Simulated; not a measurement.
# Se4Ni6Sb4, a composed functional +U: a self-consistent calculation at fixed positions

Program: an electronic-structure code (development build), plane waves with its own PAW datasets. The cell is disordered. It was generated, and needn't be a real material.

## Input

Lengths are in Å, energies in eV and positions fractional. Keys for the starting density, mixing and convergence are left out.

```yaml
crystal:
  lattice:
    - [6.258262, -0.313914, 0.595011]
    - [0.605454, 6.087184, 0.490303]
    - [-0.144615, -0.737095, 6.757574]
  atoms:
    - { symbol: Se, position: [0.45793, 0.657514, 0.083223] }
    - { symbol: Se, position: [0.235291, 0.465333, 0.816584] }
    - { symbol: Se, position: [0.467472, 0.384438, 0.360686] }
    - { symbol: Se, position: [0.750975, 0.151656, 0.008062] }
    - { symbol: Ni, position: [0.111064, 0.126909, 0.621207] }
    - { symbol: Ni, position: [0.867159, 0.012382, 0.343158] }
    - { symbol: Sb, position: [0.077242, 0.846548, 0.009037] }
    - { symbol: Sb, position: [0.69164, 0.682665, 0.542826] }
    - { symbol: Ni, position: [0.911108, 0.424093, 0.25126] }
    - { symbol: Ni, position: [0.430548, 0.966877, 0.357605] }
    - { symbol: Sb, position: [0.449026, 0.969902, 0.811493] }
    - { symbol: Sb, position: [0.141954, 0.676441, 0.485572] }
    - { symbol: Ni, position: [0.822541, 0.541761, 0.893885] }
    - { symbol: Ni, position: [0.703308, 0.257958, 0.640066] }
kpoints:
  mp_grid: { grid: [3, 3, 3], shift: [0.0, 0.0, 0.0] }
magnetization:
  spin_polarized: false
scf:
  occupations: { method: fermi_dirac }
  lower_state_search: "off"
hamiltonian:
  pseudopotentials: { kind: paw }
  xc: { exchange: r2scan, correlation: pbesol }
  hubbard:
    projectors: all-electron-ortho-atomic
    sites: [{ species: Ni, l: d, u: 4.59, j: 0.67 }]
basis:
  ecutwfc: 500
```

## Result

- Free energy: -83050.8783 eV per cell, -5932.2056 eV per atom (its zero depends on the PAW datasets)
- Energy extrapolated to zero smearing: -83050.7345 eV per cell
- Valence electrons: 232
- k-points at the start of the run: 14
- Spin: not polarised

Electrons near each atom are the smooth valence density's integral over a sphere (radii in Å: Se 1.40, Ni 1.38, Sb 1.40). The spheres may overlap, only waves up to 11 Å⁻¹ are summed, and the values aren't ionic charges.

| Atom | Electrons |
|---|---|
| Se 1 | 15.20 |
| Se 2 | 15.11 |
| Se 3 | 15.11 |
| Se 4 | 15.14 |
| Ni 5 | 17.38 |
| Ni 6 | 17.56 |
| Sb 7 | 13.14 |
| Sb 8 | 13.19 |
| Ni 9 | 17.40 |
| Ni 10 | 17.45 |
| Sb 11 | 13.17 |
| Sb 12 | 13.06 |
| Ni 13 | 17.57 |
| Ni 14 | 17.57 |

Eigenvalues of the Hubbard occupation matrices (for one spin):

- Ni 5 3d: 0.79 0.90 0.93 0.95 0.97
- Ni 6 3d: 0.84 0.90 0.93 0.94 0.95
- Ni 9 3d: 0.84 0.88 0.93 0.95 0.97
- Ni 10 3d: 0.83 0.89 0.91 0.95 0.96
- Ni 13 3d: 0.74 0.89 0.94 0.97 0.98
- Ni 14 3d: 0.82 0.91 0.92 0.94 0.96

Long-wave Fourier components of the smooth valence density, as its integral over the cell times exp(-iG·r), in electrons:

| h k l | d, Å | Re | Im |
|---|---|---|---|
| 0 0 1 | 6.774 | -13.7 | -1.22 |
| 1 0 0 | 6.264 | 1.76 | 19.9 |
| 0 1 0 | 6.123 | -2.47 | -6.07 |
| 1 0 1 | 4.795 | 11.2 | 8.03 |
| 0 1 -1 | 4.623 | -24.3 | 18.7 |
| 1 1 0 | 4.513 | 18.3 | -12.1 |
| 0 1 1 | 4.466 | -5.73 | 8.03 |
| 1 0 -1 | 4.426 | -4.57 | 1.89 |
| 1 -1 0 | 4.256 | -26.3 | -0.66 |
| 1 1 1 | 3.813 | 8.22 | -12.9 |
| 1 -1 1 | 3.738 | -6.23 | 6.54 |
| 1 1 -1 | 3.702 | -0.13 | 10.2 |
| 1 -1 -1 | 3.482 | -23.5 | 1.73 |
| 0 0 2 | 3.387 | 6.25 | 24.4 |

This state isn't known to be the ground state.
